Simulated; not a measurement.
# Ba3Yb4O9, a composed functional: a self-consistent calculation at fixed positions

Program: an electronic-structure code (development build), plane waves with its own PAW datasets. The cell is a known structure type with other elements put in, then strained and with its atoms displaced. It was generated, and needn't be a real material.

## Input

Lengths are in Å, energies in eV and positions fractional. Keys for the starting density, mixing and convergence are left out.

```yaml
crystal:
  lattice:
    - [2.978234, 5.224519, -0.051482]
    - [-3.000011, 5.237092, -0.015997]
    - [-0.041479, -3.540709, 8.34071]
  atoms:
    - { symbol: Ba, position: [0.0355, 0.978603, 0.001056] }
    - { symbol: Ba, position: [0.169053, 0.128602, 0.478653] }
    - { symbol: Ba, position: [0.572754, 0.561952, 0.740917] }
    - { symbol: Yb, position: [0.441141, 0.419008, 0.297123] }
    - { symbol: Yb, position: [0.865707, 0.876472, 0.574792] }
    - { symbol: Yb, position: [0.736524, 0.736891, 0.233057] }
    - { symbol: Yb, position: [0.278928, 0.294365, 0.900553] }
    - { symbol: O, position: [0.135033, 0.006767, 0.737103] }
    - { symbol: O, position: [0.613861, 0.111167, 0.758173] }
    - { symbol: O, position: [0.03865, 0.583218, 0.755761] }
    - { symbol: O, position: [0.135096, 0.571318, 0.415132] }
    - { symbol: O, position: [0.752322, 0.119903, 0.427952] }
    - { symbol: O, position: [0.535095, 0.732998, 0.402494] }
    - { symbol: O, position: [0.034848, 0.453719, 0.075597] }
    - { symbol: O, position: [0.587752, 0.05357, 0.08267] }
    - { symbol: O, position: [0.416093, 0.604838, 0.093366] }
kpoints:
  mp_grid: { grid: [4, 4, 2], shift: [0.0, 0.5, 0.0] }
magnetization:
  spin_polarized: false
scf:
  occupations: { method: fermi_dirac }
  lower_state_search: standard
hamiltonian:
  pseudopotentials: { kind: paw }
  xc: { exchange: r2scan, correlation: pbe }
basis:
  ecutwfc: 500
```

## Result

- Free energy: -78247.8570 eV per cell, -4890.4911 eV per atom (its zero depends on the PAW datasets)
- Energy extrapolated to zero smearing: -78247.4292 eV per cell
- Valence electrons: 180
- k-points at the start of the run: 16
- Spin: not polarised

Electrons near each atom are the smooth valence density's integral over a sphere (radii in Å: Ba 1.40, Yb 1.40, O 0.95). The spheres may overlap, only waves up to 11 Å⁻¹ are summed, and the values aren't ionic charges.

| Atom | Electrons |
|---|---|
| Ba 1 | 7.47 |
| Ba 2 | 7.49 |
| Ba 3 | 7.36 |
| Yb 4 | 22.32 |
| Yb 5 | 22.47 |
| Yb 6 | 22.12 |
| Yb 7 | 22.24 |
| O 8 | 5.78 |
| O 9 | 5.68 |
| O 10 | 5.69 |
| O 11 | 5.77 |
| O 12 | 5.84 |
| O 13 | 5.79 |
| O 14 | 5.69 |
| O 15 | 5.66 |
| O 16 | 5.71 |

Long-wave Fourier components of the smooth valence density, as its integral over the cell times exp(-iG·r), in electrons:

| h k l | d, Å | Re | Im |
|---|---|---|---|
| 0 0 1 | 8.317 | -6.15 | -13.4 |
| 1 1 -1 | 5.133 | -16.2 | -10.2 |
| 0 1 0 | 5.094 | -6.59 | 6.85 |
| 1 0 0 | 5.056 | -8.04 | 3.51 |
| 1 0 -1 | 4.813 | -25.0 | -50.2 |
| 1 1 0 | 4.802 | -20.7 | 42.1 |
| 0 1 -1 | 4.793 | -29.7 | -45.2 |
| 0 0 2 | 4.159 | -12.1 | 10.1 |
| 1 1 -2 | 4.034 | 4.69 | 6.02 |
| 0 1 1 | 4.002 | 3.32 | 2.36 |
| 1 0 1 | 3.953 | 7.37 | 2.36 |
| 1 0 -2 | 3.624 | -5.86 | 5.60 |
| 0 1 -2 | 3.594 | -6.88 | 9.51 |
| 1 1 1 | 3.587 | -18.4 | -10.5 |

This state isn't known to be the ground state.
